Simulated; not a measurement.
# As4Ga2Zn2, PBE: a self-consistent calculation at fixed positions

Program: an electronic-structure code (development build), plane waves with its own PAW datasets. The cell is a known structure type with other elements put in, at an estimated volume. It was generated, and needn't be a real material.

## Input

Lengths are in Å, energies in eV and positions fractional. Keys for the starting density, mixing and convergence are left out.

```yaml
crystal:
  lattice:
    - [0.0, 5.719039, 0.0]
    - [5.719039, 0.0, 0.0]
    - [2.859519, 2.859519, -5.623217]
  atoms:
    - { symbol: As, position: [0.375, 0.389, 0.75] }
    - { symbol: As, position: [0.611, 0.125, 0.25] }
    - { symbol: As, position: [0.875, 0.861, 0.75] }
    - { symbol: As, position: [0.139, 0.625, 0.25] }
    - { symbol: Ga, position: [0.5, 0.5, 0.0] }
    - { symbol: Ga, position: [0.25, 0.75, 0.5] }
    - { symbol: Zn, position: [0.0, 0.0, 0.0] }
    - { symbol: Zn, position: [0.75, 0.25, 0.5] }
kpoints:
  mp_grid: { grid: [4, 4, 3], shift: [0.5, 0.5, 0.0] }
magnetization:
  spin_polarized: false
scf:
  occupations: { method: fermi_dirac }
  lower_state_search: "off"
hamiltonian:
  pseudopotentials: { kind: paw }
  xc: pbe
basis:
  ecutwfc: 420
```

## Result

- Free energy: -33629.7383 eV per cell, -4203.7173 eV per atom (its zero depends on the PAW datasets)
- Energy extrapolated to zero smearing: -33629.6612 eV per cell
- Valence electrons: 110
- k-points at the start of the run: 16
- Spin: not polarised

Electrons near each atom are the smooth valence density's integral over a sphere (radii in Å: As 1.40, Ga 1.40, Zn 1.40). The spheres may overlap, only waves up to 11 Å⁻¹ are summed, and the values aren't ionic charges.

| Atom | Electrons |
|---|---|
| As 1 | 14.12 |
| As 2 | 14.12 |
| As 3 | 14.12 |
| As 4 | 14.12 |
| Ga 5 | 12.22 |
| Ga 6 | 12.22 |
| Zn 7 | 11.26 |
| Zn 8 | 11.26 |

Long-wave Fourier components of the smooth valence density, as its integral over the cell times exp(-iG·r), in electrons:

| h k l | d, Å | Re | Im |
|---|---|---|---|
| 0 1 0 | 5.098 | -2.39 | 2.38 |
| 1 0 0 | 5.098 | -2.38 | -2.39 |
| 0 1 1 | 5.098 | -2.39 | -2.39 |
| 1 0 1 | 5.098 | -2.39 | 2.39 |
| 1 -1 1 | 3.283 | 36.6 | 42.4 |
| 1 -1 -1 | 3.283 | 36.6 | -42.4 |
| 1 1 0 | 3.283 | 36.6 | 42.4 |
| 1 1 2 | 3.283 | 36.6 | -42.4 |
| 0 1 -1 | 3.135 | 0.63 | 0.63 |
| 1 0 -1 | 3.135 | 0.63 | -0.63 |
| 0 1 2 | 3.135 | 0.63 | -0.63 |
| 1 0 2 | 3.135 | 0.63 | 0.63 |
| 0 2 1 | 2.860 | -4.59 | 0.00 |
| 2 0 1 | 2.860 | -4.59 | 0.00 |

This state isn't known to be the ground state.
